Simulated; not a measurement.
# F6InVRb2, PBEsol: a self-consistent calculation at fixed positions

Program: an electronic-structure code (development build), plane waves with its own PAW datasets. The cell is a slab in vacuum. It was generated, and needn't be a real material.

## Input

Lengths are in Å, energies in eV and positions fractional. Keys for the starting density, mixing and convergence are left out.

```yaml
crystal:
  lattice:
    - [6.016916, 0.0, 0.0]
    - [3.142911, -5.107206, 0.0]
    - [0.0, 0.0, 20.73705541]
  atoms:
    - { symbol: F, position: [0.348463, 0.339061, 0.47408659] }
    - { symbol: F, position: [0.532642, 0.029442, 0.58857591] }
    - { symbol: F, position: [0.054997, 0.026253, 0.59010574] }
    - { symbol: F, position: [0.848193, 0.404479, 0.48833681] }
    - { symbol: F, position: [0.025477, 0.516167, 0.58768537] }
    - { symbol: F, position: [0.344442, 0.913193, 0.4851478] }
    - { symbol: In, position: [0.563434, 0.539849, 0.40989426] }
    - { symbol: V, position: [0.19669, 0.249688, 0.53307501] }
    - { symbol: Rb, position: [0.531166, 0.531356, 0.5811581] }
    - { symbol: Rb, position: [0.825134, 0.909208, 0.4838435] }
kpoints:
  mp_grid: { grid: [4, 4, 1], shift: [0.0, 0.5, 0.0] }
magnetization:
  spin_polarized: true
scf:
  occupations: { method: gaussian, width: 0.0107 }
hamiltonian:
  pseudopotentials: { kind: paw }
  xc: pbesol
efield:
  axis: 3
  dipole_correction: true
  amplitude: -0.045
basis:
  ecutwfc: 420
```

## Result

- Free energy: -19654.1447 eV per cell, -1965.4145 eV per atom (its zero depends on the PAW datasets)
- Energy extrapolated to zero smearing: -19654.1447 eV per cell
- Valence electrons: 86
- k-points at the start of the run: 8
- Spin: collinear
- Total spin moment of the cell: about 2.0 μB

Electrons near each atom are the smooth valence density's integral over a sphere (radii in Å: F 0.96, In 1.40, V 1.40, Rb 1.40). The spheres may overlap, only waves up to 11 Å⁻¹ are summed, and the values aren't ionic charges. The spin moments are the program's own, from other spheres that don't overlap.

| Atom | Electrons | Spin moment, μB |
|---|---|---|
| F 1 | 6.76 | 0.01 |
| F 2 | 6.65 | 0.01 |
| F 3 | 6.63 | -0.01 |
| F 4 | 6.72 | 0.01 |
| F 5 | 6.71 | 0.01 |
| F 6 | 6.69 | 0.00 |
| In 7 | 11.31 | 0.00 |
| V 8 | 13.21 | 1.32 |
| Rb 9 | 7.48 | 0.00 |
| Rb 10 | 7.48 | 0.00 |

Long-wave Fourier components of the smooth valence density, as its integral over the cell times exp(-iG·r), in electrons:

| h k l | d, Å | Re | Im |
|---|---|---|---|
| 0 0 1 | 20.737 | -78.3 | 8.14 |
| 0 0 2 | 10.368 | 58.1 | -13.6 |
| 0 0 3 | 6.912 | -32.2 | 14.6 |
| 1 1 0 | 5.244 | -5.86 | -11.9 |
| 0 0 4 | 5.184 | 8.97 | -10.6 |
| 1 0 0 | 5.124 | -6.96 | -6.26 |
| 0 1 0 | 5.107 | -7.53 | -10.7 |
| 1 1 1 | 5.084 | 5.36 | 4.15 |
| 1 1 -1 | 5.084 | 8.14 | 17.2 |
| 1 0 1 | 4.975 | 9.74 | 12.9 |
| 1 0 -1 | 4.975 | 1.35 | 0.06 |
| 0 1 1 | 4.959 | 9.41 | 16.4 |
| 0 1 -1 | 4.959 | 2.82 | 4.91 |
| 1 1 2 | 4.679 | -6.96 | 3.62 |

This state isn't known to be the ground state.
